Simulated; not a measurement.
# AmO2, PBE +U: a self-consistent calculation at fixed positions

Program: an electronic-structure code (development build), plane waves with its own PAW datasets. The cell is a known structure type with other elements put in, at an estimated volume. It was generated, and needn't be a real material.

## Input

Lengths are in Å, energies in eV and positions fractional. Keys for the starting density, mixing and convergence are left out.

```yaml
crystal:
  lattice:
    - [0.0, 2.71602947, 2.71602947]
    - [2.71602947, 0.0, 2.71602947]
    - [2.71602947, 2.71602947, 0.0]
  atoms:
    - { symbol: Am, position: [0.0, 0.0, 0.0], spin: -3.4 }
    - { symbol: O, position: [0.25, 0.25, 0.25], spin: 0.6 }
    - { symbol: O, position: [0.75, 0.75, 0.75], spin: 0.6 }
kpoints:
  mp_grid: { grid: [6, 6, 6], shift: [0.0, 0.0, 0.0] }
magnetization:
  spin_polarized: true
scf:
  occupations: { method: gaussian, width: 0.0257 }
  lower_state_search: "off"
hamiltonian:
  pseudopotentials: { kind: paw }
  xc: pbe
  hubbard:
    projectors: all-electron-ortho-atomic
    sites: [{ species: Am, l: f, u_eff: 5.33 }]
basis:
  ecutwfc: 420
```

## Result

- Free energy: -16751.3874 eV per cell, -5583.7958 eV per atom (its zero depends on the PAW datasets)
- Valence electrons: 29
- Spin: collinear
- Total spin moment of the cell: about -5.0 μB

Electrons near each atom are the smooth valence density's integral over a sphere (radii in Å: Am 1.40, O 0.95). The spheres may overlap, only waves up to 11 Å⁻¹ are summed, and the values aren't ionic charges. The spin moments are the program's own, from other spheres that don't overlap.

| Atom | Electrons | Spin moment, μB |
|---|---|---|
| Am 1 | 14.41 | -5.19 |
| O 2 | 5.67 | 0.37 |
| O 3 | 5.67 | 0.37 |

Eigenvalues of the Hubbard occupation matrices (spin up; spin down):

- Am 1 5f: 0.01 0.01 0.01 0.02 0.02 0.02 0.06; 0.14 0.92 0.92 0.92 0.99 0.99 0.99

Long-wave Fourier components of the smooth valence density, as the integral over the cell of the density times exp(-iG·r), in electrons:

| h k l | d, Å | Re | Im |
|---|---|---|---|
| 0 0 1 | 3.136 | 9.03 | 0.00 |
| 0 1 0 | 3.136 | 9.03 | 0.00 |
| 1 0 0 | 3.136 | 9.03 | 0.00 |
| 1 1 1 | 3.136 | 9.03 | 0.00 |
| 0 1 1 | 2.716 | -0.80 | 0.00 |
| 1 0 1 | 2.716 | -0.80 | 0.00 |
| 1 1 0 | 2.716 | -0.80 | 0.00 |
| 0 1 -1 | 1.921 | 9.89 | 0.00 |
| 1 0 -1 | 1.921 | 9.89 | 0.00 |
| 1 1 2 | 1.921 | 9.89 | 0.00 |
| 1 2 1 | 1.921 | 9.89 | 0.00 |
| 1 -1 0 | 1.921 | 9.89 | 0.00 |
| 2 1 1 | 1.921 | 9.89 | 0.00 |
| 0 1 2 | 1.638 | 2.77 | 0.00 |

This state isn't known to be the ground state. An open f shell has many self-consistent states, and a run often ends in a higher one.
